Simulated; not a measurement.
# Yb4Au6Sn4, r2SCAN: a self-consistent calculation at fixed positions

Program: an electronic-structure code (development build), plane waves with its own PAW datasets. The cell is strained, with displaced atoms. It was generated, and needn't be a real material.

## Input

Lengths are in Å, energies in eV and positions fractional. Keys for the starting density, mixing and convergence are left out.

```yaml
crystal:
  lattice:
    - [4.812479, 0.11276, 0.093909]
    - [-2.308587, 4.162187, -0.049676]
    - [-2.065819, 1.339505, 15.127925]
  atoms:
    - { symbol: Yb, position: [0.434124, 0.607024, 0.285959] }
    - { symbol: Yb, position: [0.561305, 0.407769, 0.740247] }
    - { symbol: Yb, position: [0.461315, 0.409686, 0.490119] }
    - { symbol: Yb, position: [0.030161, 0.050571, 0.997966] }
    - { symbol: Au, position: [0.074026, 0.926904, 0.193985] }
    - { symbol: Au, position: [0.971667, 0.096972, 0.795721] }
    - { symbol: Au, position: [0.171896, 0.752514, 0.604541] }
    - { symbol: Au, position: [0.769415, 0.233065, 0.397328] }
    - { symbol: Au, position: [0.36994, 0.623793, 0.070236] }
    - { symbol: Au, position: [0.631594, 0.390671, 0.940279] }
    - { symbol: Sn, position: [0.128286, 0.851864, 0.384308] }
    - { symbol: Sn, position: [0.863561, 0.160517, 0.611751] }
    - { symbol: Sn, position: [0.307727, 0.7072, 0.874928] }
    - { symbol: Sn, position: [0.753149, 0.293667, 0.123994] }
kpoints:
  mp_grid: { grid: [4, 4, 2], shift: [0.5, 0.0, 0.0] }
magnetization:
  spin_polarized: false
scf:
  occupations: { method: gaussian, width: 0.0363 }
  lower_state_search: standard
hamiltonian:
  pseudopotentials: { kind: paw }
  xc: r2scan
basis:
  ecutwfc: 500
```

## Result

- Free energy: -158367.0070 eV per cell, -11311.9291 eV per atom (its zero depends on the PAW datasets)
- Energy extrapolated to zero smearing: -158367.0033 eV per cell
- Valence electrons: 266
- k-points at the start of the run: 16
- Spin: not polarised

Electrons near each atom are the smooth valence density's integral over a sphere (radii in Å: Yb 1.40, Au 1.40, Sn 1.40). The spheres may overlap, only waves up to 11 Å⁻¹ are summed, and the values aren't ionic charges.

| Atom | Electrons |
|---|---|
| Yb 1 | 22.08 |
| Yb 2 | 22.07 |
| Yb 3 | 22.18 |
| Yb 4 | 22.20 |
| Au 5 | 17.92 |
| Au 6 | 17.99 |
| Au 7 | 17.94 |
| Au 8 | 18.03 |
| Au 9 | 17.96 |
| Au 10 | 18.03 |
| Sn 11 | 12.47 |
| Sn 12 | 12.42 |
| Sn 13 | 12.29 |
| Sn 14 | 12.27 |

Long-wave Fourier components of the smooth valence density, as its integral over the cell times exp(-iG·r), in electrons:

| h k l | d, Å | Re | Im |
|---|---|---|---|
| 0 0 1 | 15.167 | 8.30 | -1.36 |
| 0 0 2 | 7.583 | 11.1 | 6.90 |
| 0 0 3 | 5.056 | 10.1 | -10.7 |
| 1 0 0 | 4.256 | -8.43 | -10.2 |
| 0 1 0 | 4.198 | -17.7 | -16.2 |
| 1 0 -1 | 4.163 | 24.5 | -3.14 |
| 0 1 1 | 4.143 | 35.6 | 1.29 |
| 1 -1 -1 | 4.064 | 6.97 | 5.31 |
| 1 -1 0 | 4.054 | 26.7 | -4.39 |
| 1 0 1 | 4.036 | 1.67 | 2.84 |
| 0 1 -1 | 3.956 | -10.0 | 5.09 |
| 0 1 2 | 3.821 | 8.37 | -20.8 |
| 1 0 -2 | 3.810 | 10.2 | 11.6 |
| 1 -1 -2 | 3.809 | -4.74 | -12.1 |

This state isn't known to be the ground state.
